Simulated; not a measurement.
# SrMgO6C2, r2SCAN: a self-consistent calculation at fixed positions

Program: an electronic-structure code (development build), plane waves with its own PAW datasets. The cell is a known structure type with other elements put in, then strained and with its atoms displaced. It was generated, and needn't be a real material.

## Input

Lengths are in Å, energies in eV and positions fractional. Keys for the starting density, mixing and convergence are left out.

```yaml
crystal:
  lattice:
    - [4.912344, -0.00682, -0.101937]
    - [-2.462078, 4.305454, 0.057662]
    - [-2.571777, 1.446037, 5.668501]
  atoms:
    - { symbol: Sr, position: [0.499983, 0.493607, 0.502804] }
    - { symbol: Mg, position: [0.00289, 0.997624, 0.003964] }
    - { symbol: O, position: [0.111322, 0.447547, 0.775643] }
    - { symbol: O, position: [0.549138, 0.888715, 0.773588] }
    - { symbol: O, position: [0.110774, 0.885553, 0.76998] }
    - { symbol: O, position: [0.448934, 0.115599, 0.223985] }
    - { symbol: O, position: [0.894438, 0.557847, 0.223442] }
    - { symbol: O, position: [0.88461, 0.117867, 0.222178] }
    - { symbol: C, position: [0.264912, 0.748188, 0.777885] }
    - { symbol: C, position: [0.743821, 0.262993, 0.224278] }
kpoints:
  mp_grid: { grid: [5, 4, 3], shift: [0.5, 0.0, 0.5] }
magnetization:
  spin_polarized: false
scf:
  occupations: { method: fermi_dirac, width: 0.0194 }
  lower_state_search: "off"
hamiltonian:
  pseudopotentials: { kind: paw }
  xc: r2scan
basis:
  ecutwfc: 500
```

## Result

- Free energy: -9403.1051 eV per cell, -940.3105 eV per atom (its zero depends on the PAW datasets)
- Energy extrapolated to zero smearing: -9403.1051 eV per cell
- Valence electrons: 64
- k-points at the start of the run: 31
- Spin: not polarised

Electrons near each atom are the smooth valence density's integral over a sphere (radii in Å: Sr 1.40, Mg 1.40, O 0.95, C 1.06). The spheres may overlap, only waves up to 11 Å⁻¹ are summed, and the values aren't ionic charges.

| Atom | Electrons |
|---|---|
| Sr 1 | 7.89 |
| Mg 2 | 9.71 |
| O 3 | 6.01 |
| O 4 | 6.13 |
| O 5 | 6.12 |
| O 6 | 6.08 |
| O 7 | 6.06 |
| O 8 | 6.11 |
| C 9 | 6.50 |
| C 10 | 6.42 |

Long-wave Fourier components of the smooth valence density, as its integral over the cell times exp(-iG·r), in electrons:

| h k l | d, Å | Re | Im |
|---|---|---|---|
| 0 0 1 | 5.612 | 7.50 | -0.02 |
| 1 -1 -1 | 4.175 | 7.45 | 0.14 |
| 0 1 0 | 4.165 | 7.40 | -0.17 |
| 1 0 0 | 4.096 | 7.59 | -0.25 |
| 1 0 -1 | 3.854 | -0.13 | 0.40 |
| 0 1 1 | 3.835 | -0.39 | 0.16 |
| 1 -1 0 | 3.752 | -0.51 | -0.58 |
| 1 -1 -2 | 3.054 | 25.9 | 0.25 |
| 0 1 -1 | 3.004 | 25.0 | 0.14 |
| 1 0 1 | 2.944 | 24.7 | -0.40 |
| 0 0 2 | 2.806 | -17.2 | -1.04 |
| 1 0 -2 | 2.686 | -5.38 | 0.47 |
| 0 1 2 | 2.655 | -5.17 | -0.60 |
| 1 -1 1 | 2.597 | -5.10 | 0.02 |

This state isn't known to be the ground state.
